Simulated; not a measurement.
# Ni2Si2Ca, a composed functional: a self-consistent calculation at fixed positions

Program: an electronic-structure code (development build), plane waves with its own PAW datasets. The cell matches entry 1521052 of the Crystallography Open Database, at 1.014 times its volume per atom.

## Input

Lengths are in Å, energies in eV and positions fractional. Keys for the starting density, mixing and convergence are left out.

```yaml
crystal:
  lattice:
    - [-2.0031119, 2.0031119, 4.85931735]
    - [2.0031119, -2.0031119, 4.85931735]
    - [2.0031119, 2.0031119, -4.85931735]
  atoms:
    - { symbol: Ni, position: [0.25, 0.75, 0.5], spin: 2.0 }
    - { symbol: Ni, position: [0.75, 0.25, 0.5], spin: 2.0 }
    - { symbol: Si, position: [0.3711, 0.3711, 0.0] }
    - { symbol: Si, position: [0.6289, 0.6289, 0.0] }
    - { symbol: Ca, position: [0.0, 0.0, 0.0] }
kpoints:
  mp_grid: { grid: [3, 3, 4], shift: [0, 0, 0] }
magnetization:
  spin_polarized: true
scf:
  occupations: { method: gaussian, width: 0.0769 }
hamiltonian:
  pseudopotentials: { kind: paw }
  xc:
    exchange: pbe
    correlation: pbe
    exx: [{ coeff: 0.188, omega: 0.771 }, { coeff: 0.076 }]
basis:
  ecutwfc: 420
```

## Result

The hybrid ran on the mesh above. Its free energy and density were then corrected to a 5×5×6 mesh, by adding the change that a PBE run showed between the two meshes.

- Free energy: -14769.4462 eV per cell, -2953.8892 eV per atom (its zero depends on the PAW datasets)
- Valence electrons: 54
- k-points at the start of the run: 14
- Spin: collinear, with every site's spin moment under 0.01 μB

Electrons near each atom are the smooth valence density's integral over a sphere (radii in Å: Ni 1.38, Si 1.40, Ca 1.40). The spheres may overlap, only waves up to 11 Å⁻¹ are summed, and the values aren't ionic charges.

| Atom | Electrons |
|---|---|
| Ni 1 | 17.89 |
| Ni 2 | 17.89 |
| Si 3 | 3.59 |
| Si 4 | 3.59 |
| Ca 5 | 8.53 |

Long-wave Fourier components of the smooth valence density, as its integral over the cell times exp(-iG·r), in electrons:

| h k l | d, Å | Re | Im |
|---|---|---|---|
| 1 1 -1 | 4.859 | -24.7 | 0.00 |
| 0 1 0 | 3.704 | 4.20 | 0.00 |
| 0 1 -1 | 3.704 | 4.20 | 0.00 |
| 1 0 0 | 3.704 | 4.20 | 0.00 |
| 1 0 -1 | 3.704 | 4.20 | 0.00 |
| 0 0 1 | 2.833 | -19.4 | 0.00 |
| 1 -1 0 | 2.833 | -19.5 | 0.00 |
| 1 2 -2 | 2.519 | 5.57 | 0.00 |
| 1 2 -1 | 2.519 | 5.57 | 0.00 |
| 2 1 -2 | 2.519 | 5.57 | 0.00 |
| 2 1 -1 | 2.519 | 5.57 | 0.00 |
| 0 2 -1 | 2.447 | 28.9 | 0.00 |
| 1 1 0 | 2.447 | 28.9 | 0.00 |
| 1 1 -2 | 2.447 | 28.9 | 0.00 |

This state isn't known to be the ground state.
